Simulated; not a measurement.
# Hf2Te2Ge2, PBE0: a self-consistent calculation at fixed positions

Program: an electronic-structure code (development build), plane waves with its own PAW datasets. The cell matches entry 1538440 of the Crystallography Open Database, at 1.047 times its volume per atom.

## Input

Lengths are in Å, energies in eV and positions fractional. Keys for the starting density, mixing and convergence are left out.

```yaml
crystal:
  lattice:
    - [3.929468, 0.0, 0.0]
    - [0.0, 3.929468, 0.0]
    - [0.0, 0.0, 8.630615]
  atoms:
    - { symbol: Hf, position: [0.0, 0.5, 0.241] }
    - { symbol: Hf, position: [0.5, 0.0, 0.759] }
    - { symbol: Te, position: [0.0, 0.5, 0.62] }
    - { symbol: Te, position: [0.5, 0.0, 0.38] }
    - { symbol: Ge, position: [0.0, 0.0, 0.0] }
    - { symbol: Ge, position: [0.5, 0.5, 0.0] }
kpoints:
  mp_grid: { grid: [3, 3, 2], shift: [0, 0, 0] }
magnetization:
  spin_polarized: false
scf:
  occupations: { method: fermi_dirac, width: 0.1273 }
hamiltonian:
  pseudopotentials: { kind: paw }
  xc: pbe0
basis:
  ecutwfc: 420
```

## Result

The hybrid ran on the mesh above. Its free energy and density were then corrected to a 5×5×2 mesh, by adding the change that a PBE run showed between the two meshes.

- Free energy: -54001.7713 eV per cell, -9000.2952 eV per atom (its zero depends on the PAW datasets)
- Valence electrons: 112
- k-points at the start of the run: 6
- Spin: not polarised

Electrons near each atom are the smooth valence density's integral over a sphere (radii in Å: Hf 1.40, Te 1.40, Ge 1.40). The spheres may overlap, only waves up to 11 Å⁻¹ are summed, and the values aren't ionic charges.

| Atom | Electrons |
|---|---|
| Hf 1 | 23.78 |
| Hf 2 | 23.78 |
| Te 3 | 14.21 |
| Te 4 | 14.21 |
| Ge 5 | 13.02 |
| Ge 6 | 13.02 |

Long-wave Fourier components of the smooth valence density, as its integral over the cell times exp(-iG·r), in electrons:

| h k l | d, Å | Re | Im |
|---|---|---|---|
| 0 0 1 | 8.631 | 7.69 | 0.00 |
| 0 0 2 | 4.315 | -17.0 | 0.00 |
| 0 1 1 | 3.576 | 0.00 | 23.5 |
| 0 1 -1 | 3.576 | 0.00 | -23.5 |
| 1 0 1 | 3.576 | 0.00 | -23.5 |
| 1 0 -1 | 3.576 | 0.00 | 23.5 |
| 0 1 2 | 2.905 | 0.00 | 22.1 |
| 0 1 -2 | 2.905 | 0.00 | -22.1 |
| 1 0 2 | 2.905 | 0.00 | -22.1 |
| 1 0 -2 | 2.905 | 0.00 | 22.1 |
| 0 0 3 | 2.877 | 24.5 | 0.00 |
| 1 1 0 | 2.779 | -31.8 | 0.00 |
| 1 -1 0 | 2.779 | -31.8 | 0.00 |
| 1 1 1 | 2.645 | 28.3 | 0.00 |

This state isn't known to be the ground state.
